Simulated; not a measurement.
# Mg2Dy3YSi4, r2SCAN: a self-consistent calculation at fixed positions

Program: an electronic-structure code (development build), plane waves with its own PAW datasets. The cell is a crystal's, with a point defect. It was generated, and needn't be a real material.

## Input

Lengths are in Å, energies in eV and positions fractional. Keys for the starting density, mixing and convergence are left out.

```yaml
crystal:
  lattice:
    - [6.909892, -0.013633, -0.032837]
    - [-0.013633, 7.227648, -0.020531]
    - [-0.019277, -0.012053, 4.170941]
  atoms:
    - { symbol: Mg, position: [0.995131, 0.995633, 0.981271] }
    - { symbol: Mg, position: [0.494923, 0.49417, 0.007752] }
    - { symbol: Dy, position: [0.181989, 0.684117, 0.495291] }
    - { symbol: Dy, position: [0.32854, 0.172793, 0.488178] }
    - { symbol: "Y", position: [0.833287, 0.319655, 0.509991] }
    - { symbol: Dy, position: [0.676989, 0.822617, 0.492594] }
    - { symbol: Si, position: [0.382252, 0.868897, 0.003563] }
    - { symbol: Si, position: [0.115075, 0.378791, 0.971647] }
    - { symbol: Si, position: [0.624846, 0.115996, 0.007707] }
    - { symbol: Si, position: [0.880048, 0.611356, 0.990814] }
kpoints:
  mp_grid: { grid: [3, 3, 4], shift: [0.5, 0.0, 0.0] }
magnetization:
  spin_polarized: false
scf:
  occupations: { method: gaussian, width: 0.0104 }
  lower_state_search: standard
hamiltonian:
  pseudopotentials: { kind: paw }
  xc: r2scan
basis:
  ecutwfc: 500
```

## Result

- Free energy: -42115.2662 eV per cell, -4211.5266 eV per atom (its zero depends on the PAW datasets)
- Energy extrapolated to zero smearing: -42115.2640 eV per cell
- Valence electrons: 107
- k-points at the start of the run: 19
- Spin: not polarised

Electrons near each atom are the smooth valence density's integral over a sphere (radii in Å: Mg 1.40, Dy 1.40, Y 1.40, Si 1.40). The spheres may overlap, only waves up to 11 Å⁻¹ are summed, and the values aren't ionic charges.

| Atom | Electrons |
|---|---|
| Mg 1 | 9.02 |
| Mg 2 | 9.01 |
| Dy 3 | 17.90 |
| Dy 4 | 17.87 |
| Y 5 | 8.95 |
| Dy 6 | 17.90 |
| Si 7 | 3.50 |
| Si 8 | 3.53 |
| Si 9 | 3.49 |
| Si 10 | 3.50 |

Long-wave Fourier components of the smooth valence density, as its integral over the cell times exp(-iG·r), in electrons:

| h k l | d, Å | Re | Im |
|---|---|---|---|
| 0 1 0 | 7.228 | 4.95 | 8.29 |
| 1 0 0 | 6.910 | -4.27 | -7.84 |
| 1 -1 0 | 5.004 | 6.06 | 0.23 |
| 1 1 0 | 4.985 | -5.61 | 6.58 |
| 0 0 1 | 4.171 | -28.4 | -0.93 |
| 0 1 -1 | 3.622 | -5.10 | -7.55 |
| 0 2 0 | 3.614 | -14.5 | -5.04 |
| 0 1 1 | 3.603 | -4.08 | -7.38 |
| 1 0 -1 | 3.586 | 4.85 | 4.75 |
| 1 0 1 | 3.556 | 2.97 | 9.72 |
| 2 0 0 | 3.455 | -12.6 | -3.65 |
| 1 1 -1 | 3.216 | 25.5 | -6.20 |
| 1 -1 -1 | 3.208 | 15.6 | 0.64 |
| 1 -2 0 | 3.207 | 29.5 | 6.12 |

This state isn't known to be the ground state.
